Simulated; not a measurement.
# Pt4Tb2, a composed functional: a self-consistent calculation at fixed positions

Program: an electronic-structure code (development build), plane waves with its own PAW datasets. The cell matches entry 1523487 of the Crystallography Open Database, at 1.037 times its volume per atom.

## Input

Lengths are in Å, energies in eV and positions fractional. Keys for the starting density, mixing and convergence are left out.

```yaml
crystal:
  lattice:
    - [0.0, 3.85281566, 3.85281566]
    - [3.85281566, 0.0, 3.85281566]
    - [3.85281566, 3.85281566, 0.0]
  atoms:
    - { symbol: Pt, position: [0.625, 0.625, 0.625] }
    - { symbol: Pt, position: [0.125, 0.625, 0.625] }
    - { symbol: Pt, position: [0.625, 0.625, 0.125] }
    - { symbol: Pt, position: [0.625, 0.125, 0.625] }
    - { symbol: Tb, position: [0.0, 0.0, 0.0], spin: 6.0 }
    - { symbol: Tb, position: [0.25, 0.25, 0.25], spin: 6.0 }
kpoints:
  mp_grid: { grid: [2, 2, 2], shift: [0, 0, 0] }
magnetization:
  spin_polarized: true
scf:
  occupations: { method: fermi_dirac, width: 0.131 }
  lower_state_search: full
hamiltonian:
  pseudopotentials: { kind: paw }
  xc:
    exchange: pbe
    correlation: pbe
    exx: { coeff: 0.405, omega: 0.119 }
basis:
  ecutwfc: 420
```

## Result

The hybrid ran on the mesh above. Its free energy and density were then corrected to a 4×4×4 mesh, by adding the change that a PBE run showed between the two meshes.

- Free energy: -70007.5828 eV per cell, -11667.9305 eV per atom (its zero depends on the PAW datasets)
- Valence electrons: 110
- Spin: collinear
- Total spin moment of the cell: about 0.5 μB

Electrons near each atom are the smooth valence density's integral over a sphere (radii in Å: Pt 1.40, Tb 1.40). The spheres may overlap, only waves up to 11 Å⁻¹ are summed, and the values aren't ionic charges. The spin moments are the program's own, from other spheres that don't overlap.

| Atom | Electrons | Spin moment, μB |
|---|---|---|
| Pt 1 | 17.15 | 0.25 |
| Pt 2 | 17.15 | 0.25 |
| Pt 3 | 17.15 | 0.25 |
| Pt 4 | 17.15 | 0.27 |
| Tb 5 | 16.61 | -6.13 |
| Tb 6 | 16.61 | 6.02 |

Long-wave Fourier components of the smooth valence density, as its integral over the cell times exp(-iG·r), in electrons:

| h k l | d, Å | Re | Im |
|---|---|---|---|
| 0 0 1 | 4.449 | -5.60 | 5.60 |
| 0 1 0 | 4.449 | -5.59 | 5.60 |
| 1 0 0 | 4.449 | -5.60 | 5.60 |
| 1 1 1 | 4.449 | -5.60 | -5.60 |
| 0 1 -1 | 2.724 | 21.0 | 0.00 |
| 1 0 -1 | 2.724 | 20.9 | 0.00 |
| 1 1 2 | 2.724 | 20.9 | 0.00 |
| 1 2 1 | 2.724 | 21.0 | 0.00 |
| 1 -1 0 | 2.724 | 21.0 | 0.00 |
| 2 1 1 | 2.724 | 20.9 | 0.00 |
| 0 1 2 | 2.323 | 20.5 | 20.5 |
| 0 2 1 | 2.323 | 20.5 | 20.5 |
| 1 0 2 | 2.323 | 20.5 | 20.5 |
| 1 1 -1 | 2.323 | 20.5 | -20.5 |

This state isn't known to be the ground state. An open f shell has many self-consistent states, and a run often ends in a higher one.
